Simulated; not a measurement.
# Sr4Pd4In2, PBEsol: a self-consistent calculation at fixed positions

Program: an electronic-structure code (development build), plane waves with its own PAW datasets. The cell is strained, with displaced atoms. It was generated, and needn't be a real material.

## Input

Lengths are in Å, energies in eV and positions fractional. Keys for the starting density, mixing and convergence are left out.

```yaml
crystal:
  lattice:
    - [-0.000617, 5.913115, 0.043557]
    - [5.177906, -2.957093, -0.002922]
    - [1.910648, -0.058448, -7.837416]
  atoms:
    - { symbol: Sr, position: [0.478261, 0.694891, 0.638749] }
    - { symbol: Sr, position: [0.778432, 0.297876, 0.847685] }
    - { symbol: Sr, position: [0.50299, 0.300746, 0.3596] }
    - { symbol: Sr, position: [0.211131, 0.709629, 0.151453] }
    - { symbol: Pd, position: [0.260811, 0.26228, 0.004482] }
    - { symbol: Pd, position: [0.993004, 0.739602, 0.505495] }
    - { symbol: Pd, position: [0.716252, 0.721807, 0.004821] }
    - { symbol: Pd, position: [0.985456, 0.265962, 0.494314] }
    - { symbol: In, position: [0.133278, 0.008284, 0.752639] }
    - { symbol: In, position: [0.873293, 0.010107, 0.244965] }
kpoints:
  mp_grid: { grid: [4, 4, 3], shift: [0.5, 0.0, 0.0] }
magnetization:
  spin_polarized: false
scf:
  occupations: { method: gaussian, width: 0.0175 }
  lower_state_search: "off"
hamiltonian:
  pseudopotentials: { kind: paw }
  xc: pbesol
basis:
  ecutwfc: 420
```

## Result

- Free energy: -52652.6294 eV per cell, -5265.2629 eV per atom (its zero depends on the PAW datasets)
- Energy extrapolated to zero smearing: -52652.6292 eV per cell
- Valence electrons: 138
- k-points at the start of the run: 24
- Spin: not polarised

Electrons near each atom are the smooth valence density's integral over a sphere (radii in Å: Sr 1.40, Pd 1.40, In 1.40). The spheres may overlap, only waves up to 11 Å⁻¹ are summed, and the values aren't ionic charges.

| Atom | Electrons |
|---|---|
| Sr 1 | 8.09 |
| Sr 2 | 8.08 |
| Sr 3 | 8.10 |
| Sr 4 | 8.09 |
| Pd 5 | 17.36 |
| Pd 6 | 17.33 |
| Pd 7 | 17.30 |
| Pd 8 | 17.33 |
| In 9 | 11.64 |
| In 10 | 11.68 |

Long-wave Fourier components of the smooth valence density, as its integral over the cell times exp(-iG·r), in electrons:

| h k l | d, Å | Re | Im |
|---|---|---|---|
| 0 0 1 | 7.844 | -0.47 | -1.03 |
| 1 0 0 | 5.106 | 29.5 | 0.73 |
| 1 -1 0 | 5.091 | 31.1 | 0.27 |
| 0 1 0 | 5.035 | 5.78 | -1.33 |
| 0 1 1 | 4.773 | -0.46 | -0.42 |
| 1 -1 -1 | 4.551 | 16.8 | 1.14 |
| 1 0 1 | 4.502 | -18.4 | -2.11 |
| 1 0 -1 | 4.087 | -27.1 | -1.19 |
| 1 -1 1 | 4.036 | 28.6 | -0.18 |
| 0 0 2 | 3.922 | 30.7 | -1.92 |
| 0 1 -1 | 3.848 | 0.20 | 0.01 |
| 0 1 2 | 3.517 | 1.06 | 0.83 |
| 1 -1 -2 | 3.324 | 4.83 | 1.48 |
| 1 0 2 | 3.282 | 1.69 | 1.41 |

This state isn't known to be the ground state.
